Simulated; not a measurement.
# CNH5, LC-ωPBE: a self-consistent calculation at fixed positions

Program: an electronic-structure code (development build), plane waves with its own PAW datasets. The system is an isolated atom, molecule or cluster in a periodic box.

## Input

Lengths are in Å, energies in eV and positions fractional. Keys for the starting density, mixing and convergence are left out.

```yaml
crystal:
  lattice:
    - [13.547934, 0.0, 0.0]
    - [0.0, 14.111344, 0.0]
    - [0.0, 0.0, 13.951645]
  atoms:
    - { symbol: C, position: [0.515043623, 0.453504483, 0.478833145] }
    - { symbol: "N", position: [0.49527749, 0.530079066, 0.551747355] }
    - { symbol: H, position: [0.534804489, 0.485004962, 0.413962397] }
    - { symbol: H, position: [0.573702063, 0.409277554, 0.50535359] }
    - { symbol: H, position: [0.448838636, 0.41331628, 0.474410498] }
    - { symbol: H, position: [0.481540764, 0.590722446, 0.511005773] }
    - { symbol: H, position: [0.426297937, 0.511987446, 0.586037603] }
kpoints:
  mp_grid: { grid: [1, 1, 1], shift: [0, 0, 0] }
magnetization:
  spin_polarized: false
scf:
  occupations: { method: fermi_dirac }
hamiltonian:
  pseudopotentials: { kind: paw }
  xc: lc_wpbe
basis:
  ecutwfc: 420
```

## Result

- Free energy: -717.1409 eV per cell, -102.4487 eV per atom (its zero depends on the PAW datasets)
- Valence electrons: 14
- k-points at the start of the run: 1
- Spin: not polarised

Electrons near each atom are the smooth valence density's integral over a sphere (radii in Å: C 1.06, N 1.02, H 0.66). The spheres may overlap, only waves up to 11 Å⁻¹ are summed, and the values aren't ionic charges.

| Atom | Electrons |
|---|---|
| C 1 | 4.73 |
| N 2 | 5.34 |
| H 3 | 0.94 |
| H 4 | 0.90 |
| H 5 | 0.92 |
| H 6 | 0.93 |
| H 7 | 0.87 |

Long-wave Fourier components of the smooth valence density, as its integral over the cell times exp(-iG·r), in electrons:

| h k l | d, Å | Re | Im |
|---|---|---|---|
| 0 1 0 | 14.111 | -13.0 | -0.70 |
| 0 0 1 | 13.952 | -13.1 | 1.09 |
| 1 0 0 | 13.548 | -13.4 | 0.12 |
| 0 1 1 | 9.921 | 11.5 | -0.34 |
| 0 1 -1 | 9.921 | 12.8 | 1.79 |
| 1 1 0 | 9.773 | 12.8 | 0.53 |
| 1 -1 0 | 9.773 | 12.2 | -0.71 |
| 1 0 1 | 9.719 | 12.8 | -1.17 |
| 1 0 -1 | 9.719 | 12.2 | 0.90 |
| 1 1 1 | 8.005 | -11.6 | 0.51 |
| 1 1 -1 | 8.005 | -12.3 | -1.57 |
| 1 -1 1 | 8.005 | -12.3 | 1.74 |
| 1 -1 -1 | 8.005 | -10.4 | -0.24 |
| 0 2 0 | 7.056 | 10.4 | 1.09 |

This state isn't known to be the ground state.
